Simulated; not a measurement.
# Bi5CoS, a composed functional: a self-consistent calculation at fixed positions

Program: an electronic-structure code (development build), plane waves with its own PAW datasets. The cell is a known structure type with other elements put in, at an estimated volume. It was generated, and needn't be a real material.

## Input

Lengths are in Å, energies in eV and positions fractional. Keys for the starting density, mixing and convergence are left out.

```yaml
crystal:
  lattice:
    - [4.8298746, 0.0, 0.0]
    - [0.0, 4.8298746, 0.0]
    - [0.0, 0.0, 7.87204746]
  atoms:
    - { symbol: Bi, position: [0.0, 0.5, 0.3051] }
    - { symbol: Bi, position: [0.5, 0.0, 0.3051] }
    - { symbol: Bi, position: [0.0, 0.5, 0.6949] }
    - { symbol: Bi, position: [0.5, 0.0, 0.6949] }
    - { symbol: Co, position: [0.0, 0.0, 0.5] }
    - { symbol: Bi, position: [0.5, 0.5, 0.0] }
    - { symbol: S, position: [0.0, 0.0, 0.0] }
kpoints:
  mp_grid: { grid: [4, 4, 3], shift: [0.0, 0.0, 0.0] }
magnetization:
  spin_polarized: false
scf:
  occupations: { method: fermi_dirac, width: 0.0744 }
  lower_state_search: "off"
hamiltonian:
  pseudopotentials: { kind: paw }
  xc:
    exchange: { pbe: { weight: 1.0, kappa: 0.935, mu: 0.16 } }
    correlation: lda
basis:
  ecutwfc: 420
```

## Result

- Free energy: -68000.4305 eV per cell, -9714.3472 eV per atom (its zero depends on the PAW datasets)
- Energy extrapolated to zero smearing: -68000.3793 eV per cell
- Valence electrons: 98
- k-points at the start of the run: 12
- Spin: not polarised

Electrons near each atom are the smooth valence density's integral over a sphere (radii in Å: Bi 1.40, Co 1.39, S 1.32). The spheres may overlap, only waves up to 11 Å⁻¹ are summed, and the values aren't ionic charges.

| Atom | Electrons |
|---|---|
| Bi 1 | 12.82 |
| Bi 2 | 12.82 |
| Bi 3 | 12.82 |
| Bi 4 | 12.82 |
| Co 5 | 16.53 |
| Bi 6 | 12.68 |
| S 7 | 5.13 |

Long-wave Fourier components of the smooth valence density, as its integral over the cell times exp(-iG·r), in electrons:

| h k l | d, Å | Re | Im |
|---|---|---|---|
| 0 0 1 | 7.872 | -15.6 | 0.00 |
| 0 1 0 | 4.830 | 8.28 | 0.00 |
| 1 0 0 | 4.830 | 8.28 | 0.00 |
| 0 1 1 | 4.117 | -20.7 | 0.00 |
| 0 1 -1 | 4.117 | -20.7 | 0.00 |
| 1 0 1 | 4.117 | -20.7 | 0.00 |
| 1 0 -1 | 4.117 | -20.7 | 0.00 |
| 0 0 2 | 3.936 | -2.92 | 0.00 |
| 1 1 0 | 3.415 | -10.2 | 0.00 |
| 1 -1 0 | 3.415 | -10.2 | 0.00 |
| 1 1 1 | 3.133 | 9.37 | 0.00 |
| 1 1 -1 | 3.133 | 9.37 | 0.00 |
| 1 -1 1 | 3.133 | 9.37 | 0.00 |
| 1 -1 -1 | 3.133 | 9.37 | 0.00 |

This state isn't known to be the ground state.
